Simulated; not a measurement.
# NdAg2In, PBE: a self-consistent calculation at fixed positions

Program: an electronic-structure code (development build), plane waves with its own PAW datasets. The cell is disordered. It was generated, and needn't be a real material.

## Input

Lengths are in Å, energies in eV and positions fractional. Keys for the starting density, mixing and convergence are left out.

```yaml
crystal:
  lattice:
    - [4.315752, 0.061651, -0.31318]
    - [-0.029608, 3.897557, 0.655528]
    - [0.944823, 0.329408, 5.837844]
  atoms:
    - { symbol: Nd, position: [0.715454, 0.535238, 0.207999] }
    - { symbol: Ag, position: [0.161785, 0.126443, 0.940429] }
    - { symbol: Ag, position: [0.686555, 0.008085, 0.680011] }
    - { symbol: In, position: [0.194708, 0.663962, 0.55954] }
kpoints:
  mp_grid: { grid: [4, 5, 3], shift: [0.0, 0.5, 0.0] }
magnetization:
  spin_polarized: false
scf:
  occupations: { method: fermi_dirac }
  lower_state_search: "off"
hamiltonian:
  pseudopotentials: { kind: paw }
  xc: pbe
basis:
  ecutwfc: 420
```

## Result

- Free energy: -28108.4085 eV per cell, -7027.1021 eV per atom (its zero depends on the PAW datasets)
- Energy extrapolated to zero smearing: -28108.0562 eV per cell
- Valence electrons: 65
- k-points at the start of the run: 31
- Spin: not polarised

Electrons near each atom are the smooth valence density's integral over a sphere (radii in Å: Nd 1.40, Ag 1.40, In 1.40). The spheres may overlap, only waves up to 11 Å⁻¹ are summed, and the values aren't ionic charges.

| Atom | Electrons |
|---|---|
| Nd 1 | 11.50 |
| Ag 2 | 18.12 |
| Ag 3 | 18.14 |
| In 4 | 11.54 |

Long-wave Fourier components of the smooth valence density, as its integral over the cell times exp(-iG·r), in electrons:

| h k l | d, Å | Re | Im |
|---|---|---|---|
| 0 0 1 | 5.757 | 1.14 | 14.8 |
| 1 0 0 | 4.309 | 3.47 | 0.98 |
| 0 1 0 | 3.857 | 12.0 | -1.50 |
| 1 0 1 | 3.613 | 9.16 | -6.66 |
| 0 1 1 | 3.587 | 8.72 | 6.63 |
| 1 0 -1 | 3.307 | 3.30 | -7.31 |
| 0 1 -1 | 2.923 | 1.90 | -32.4 |
| 1 -1 0 | 2.911 | 2.16 | 4.13 |
| 0 0 2 | 2.879 | 1.20 | -9.09 |
| 1 1 0 | 2.838 | -2.49 | -0.92 |
| 1 1 1 | 2.804 | -18.8 | -25.3 |
| 1 -1 -1 | 2.712 | 33.6 | -4.21 |
| 0 1 2 | 2.595 | 10.1 | -0.80 |
| 1 0 2 | 2.502 | 21.8 | -15.5 |

This state isn't known to be the ground state.
